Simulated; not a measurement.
# LuFe2O4Pd, PBE: a self-consistent calculation at fixed positions

Program: an electronic-structure code (development build), plane waves with its own PAW datasets. The cell is a crystal's, with a point defect. It was generated, and needn't be a real material.

## Input

Lengths are in Å, energies in eV and positions fractional. Keys for the starting density, mixing and convergence are left out.

```yaml
crystal:
  lattice:
    - [3.576021, -0.017895, -0.034746]
    - [-1.803508, 3.253903, 0.093598]
    - [-0.074768, -1.947729, 8.779776]
  atoms:
    - { symbol: Lu, position: [0.074914, 0.023608, 0.001427] }
    - { symbol: Fe, position: [0.183031, 0.421188, 0.662242] }
    - { symbol: Fe, position: [0.827999, 0.589465, 0.339618] }
    - { symbol: O, position: [0.116678, 0.251113, 0.376093] }
    - { symbol: O, position: [0.904723, 0.765588, 0.634818] }
    - { symbol: O, position: [0.251993, 0.554942, 0.86983] }
    - { symbol: O, position: [0.671531, 0.367511, 0.119429] }
    - { symbol: Pd, position: [0.4873, 0.920404, 0.43724] }
kpoints:
  mp_grid: { grid: [6, 6, 2], shift: [0.5, 0.5, 0.5] }
magnetization:
  spin_polarized: false
scf:
  occupations: { method: fermi_dirac }
  lower_state_search: "off"
hamiltonian:
  pseudopotentials: { kind: paw }
  xc: pbe
basis:
  ecutwfc: 420
```

## Result

- Free energy: -32932.8069 eV per cell, -4116.6009 eV per atom (its zero depends on the PAW datasets)
- Energy extrapolated to zero smearing: -32932.6233 eV per cell
- Valence electrons: 99
- k-points at the start of the run: 36
- Spin: not polarised

Electrons near each atom are the smooth valence density's integral over a sphere (radii in Å: Lu 1.40, Fe 1.40, O 0.95, Pd 1.40). The spheres may overlap, only waves up to 11 Å⁻¹ are summed, and the values aren't ionic charges.

| Atom | Electrons |
|---|---|
| Lu 1 | 22.94 |
| Fe 2 | 15.79 |
| Fe 3 | 16.42 |
| O 4 | 5.63 |
| O 5 | 5.51 |
| O 6 | 5.69 |
| O 7 | 5.70 |
| Pd 8 | 17.77 |

Long-wave Fourier components of the smooth valence density, as its integral over the cell times exp(-iG·r), in electrons:

| h k l | d, Å | Re | Im |
|---|---|---|---|
| 0 0 1 | 8.822 | -7.98 | -6.08 |
| 0 0 2 | 4.411 | 18.2 | 10.1 |
| 0 1 -1 | 3.200 | 10.7 | -4.38 |
| 0 1 0 | 3.184 | 0.79 | 2.10 |
| 1 -1 0 | 3.136 | 10.2 | -0.85 |
| 1 0 0 | 3.100 | 18.7 | -10.2 |
| 1 0 -1 | 3.031 | -4.53 | -12.4 |
| 1 -1 1 | 3.031 | 0.54 | -6.00 |
| 0 0 3 | 2.941 | 35.6 | -12.7 |
| 1 -1 -1 | 2.884 | 36.9 | -13.6 |
| 0 1 -2 | 2.858 | 41.9 | -5.03 |
| 1 0 1 | 2.828 | 32.0 | -1.03 |
| 0 1 1 | 2.825 | 14.3 | -13.9 |
| 1 0 -2 | 2.680 | 6.10 | -1.83 |

This state isn't known to be the ground state.
